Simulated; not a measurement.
# InLuRb2F6, PBE: a self-consistent calculation at fixed positions

Program: an electronic-structure code (development build), plane waves with its own PAW datasets. The cell is a slab in vacuum. It was generated, and needn't be a real material.

## Input

Lengths are in Å, energies in eV and positions fractional. Keys for the starting density, mixing and convergence are left out.

```yaml
crystal:
  lattice:
    - [6.316428, 0.0, 0.0]
    - [3.25222, -5.314997, 0.0]
    - [0.0, 0.0, 20.63441692]
  atoms:
    - { symbol: In, position: [0.250518, 0.187994, 0.5267657] }
    - { symbol: Lu, position: [0.55965, 0.524444, 0.41193313] }
    - { symbol: Rb, position: [0.905562, 0.84099, 0.46731409] }
    - { symbol: Rb, position: [0.589802, 0.523389, 0.58668442] }
    - { symbol: F, position: [0.415854, 0.327593, 0.48468488] }
    - { symbol: F, position: [0.948744, 0.367783, 0.46658866] }
    - { symbol: F, position: [0.035838, 0.062147, 0.57449897] }
    - { symbol: F, position: [0.519903, 0.022306, 0.58806687] }
    - { symbol: F, position: [0.360054, 0.924079, 0.48077523] }
    - { symbol: F, position: [0.092762, 0.492769, 0.57713116] }
kpoints:
  mp_grid: { grid: [4, 4, 1], shift: [0.0, 0.0, 0.0] }
magnetization:
  spin_polarized: false
scf:
  occupations: { method: fermi_dirac }
  lower_state_search: "off"
hamiltonian:
  pseudopotentials: { kind: paw }
  xc: pbe
efield:
  axis: 3
  dipole_correction: true
  amplitude: -0.161
basis:
  ecutwfc: 420
```

## Result

- Free energy: -31718.1009 eV per cell, -3171.8101 eV per atom (its zero depends on the PAW datasets)
- Energy extrapolated to zero smearing: -31718.0980 eV per cell
- Valence electrons: 98
- k-points at the start of the run: 10
- Spin: not polarised

Electrons near each atom are the smooth valence density's integral over a sphere (radii in Å: In 1.40, Lu 1.40, Rb 1.40, F 0.96). The spheres may overlap, only waves up to 11 Å⁻¹ are summed, and the values aren't ionic charges.

| Atom | Electrons |
|---|---|
| In 1 | 13.10 |
| Lu 2 | 22.51 |
| Rb 3 | 7.46 |
| Rb 4 | 7.45 |
| F 5 | 6.79 |
| F 6 | 6.72 |
| F 7 | 6.69 |
| F 8 | 6.75 |
| F 9 | 6.90 |
| F 10 | 6.74 |

Long-wave Fourier components of the smooth valence density, as its integral over the cell times exp(-iG·r), in electrons:

| h k l | d, Å | Re | Im |
|---|---|---|---|
| 0 0 1 | 20.634 | -88.8 | -0.85 |
| 0 0 2 | 10.317 | 64.3 | 1.34 |
| 0 0 3 | 6.878 | -32.8 | -1.66 |
| 1 1 0 | 5.472 | 2.76 | -17.0 |
| 1 0 0 | 5.388 | -18.1 | -5.90 |
| 0 1 0 | 5.315 | -15.6 | -11.2 |
| 1 1 1 | 5.289 | -4.08 | 3.24 |
| 1 1 -1 | 5.289 | 3.16 | 26.4 |
| 1 0 1 | 5.213 | 20.9 | 15.3 |
| 1 0 -1 | 5.213 | 8.61 | -1.26 |
| 0 0 4 | 5.159 | 3.77 | 2.35 |
| 0 1 1 | 5.147 | 16.8 | 22.5 |
| 0 1 -1 | 5.147 | 7.90 | -0.14 |
| 1 1 2 | 4.834 | 0.53 | 10.2 |

This state isn't known to be the ground state.
